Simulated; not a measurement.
# ErN, a composed functional: a self-consistent calculation at fixed positions

Program: an electronic-structure code (development build), plane waves with its own PAW datasets. The cell is a known structure type with other elements put in, then strained and with its atoms displaced. It was generated, and needn't be a real material.

## Input

Lengths are in Å, energies in eV and positions fractional. Keys for the starting density, mixing and convergence are left out.

```yaml
crystal:
  lattice:
    - [-0.043092, 2.534321, 2.465305]
    - [2.452132, -0.008826, 2.431039]
    - [2.467842, 2.515764, -0.024536]
  atoms:
    - { symbol: Er, position: [0.981317, 0.039148, 0.983262] }
    - { symbol: "N", position: [0.460615, 0.528358, 0.453418] }
kpoints:
  mp_grid: { grid: [6, 6, 6], shift: [0.5, 0.0, 0.5] }
magnetization:
  spin_polarized: true
scf:
  occupations: { method: gaussian, width: 0.0896 }
hamiltonian:
  pseudopotentials: { kind: paw }
  xc: { exchange: { pbe: 0.66, rpw86: 0.34 }, correlation: vwn5 }
basis:
  ecutwfc: 420
```

## Result

- Free energy: -12585.0858 eV per cell, -6292.5429 eV per atom (its zero depends on the PAW datasets)
- Energy extrapolated to zero smearing: -12585.0851 eV per cell
- Valence electrons: 27
- k-points at the start of the run: 108
- Spin: collinear
- Total spin moment of the cell: about 3.0 μB

Electrons near each atom are the smooth valence density's integral over a sphere (radii in Å: Er 1.40, N 1.02). The spheres may overlap, only waves up to 11 Å⁻¹ are summed, and the values aren't ionic charges. The spin moments are the program's own, from other spheres that don't overlap.

| Atom | Electrons | Spin moment, μB |
|---|---|---|
| Er 1 | 19.96 | 2.83 |
| N 2 | 4.84 | 0.09 |

Long-wave Fourier components of the smooth valence density, as its integral over the cell times exp(-iG·r), in electrons:

| h k l | d, Å | Re | Im |
|---|---|---|---|
| 1 0 0 | 2.912 | 10.7 | 0.80 |
| 0 0 1 | 2.884 | 10.7 | 0.47 |
| 0 1 0 | 2.858 | 10.2 | -2.81 |
| 1 1 1 | 2.845 | 10.8 | -1.53 |
| 1 0 1 | 2.529 | 15.1 | 4.40 |
| 0 1 1 | 2.481 | 15.4 | -1.40 |
| 1 1 0 | 2.460 | 15.3 | -1.38 |
| 1 -1 0 | 1.781 | 9.60 | 3.76 |
| 1 0 -1 | 1.768 | 10.2 | 0.04 |
| 2 1 1 | 1.767 | 9.87 | 1.71 |
| 1 1 2 | 1.762 | 9.80 | 1.66 |
| 0 1 -1 | 1.760 | 9.43 | -3.65 |
| 1 2 1 | 1.726 | 9.49 | -1.94 |
| 2 0 1 | 1.528 | 5.72 | 1.53 |

This state isn't known to be the ground state. An open f shell has many self-consistent states, and a run often ends in a higher one.
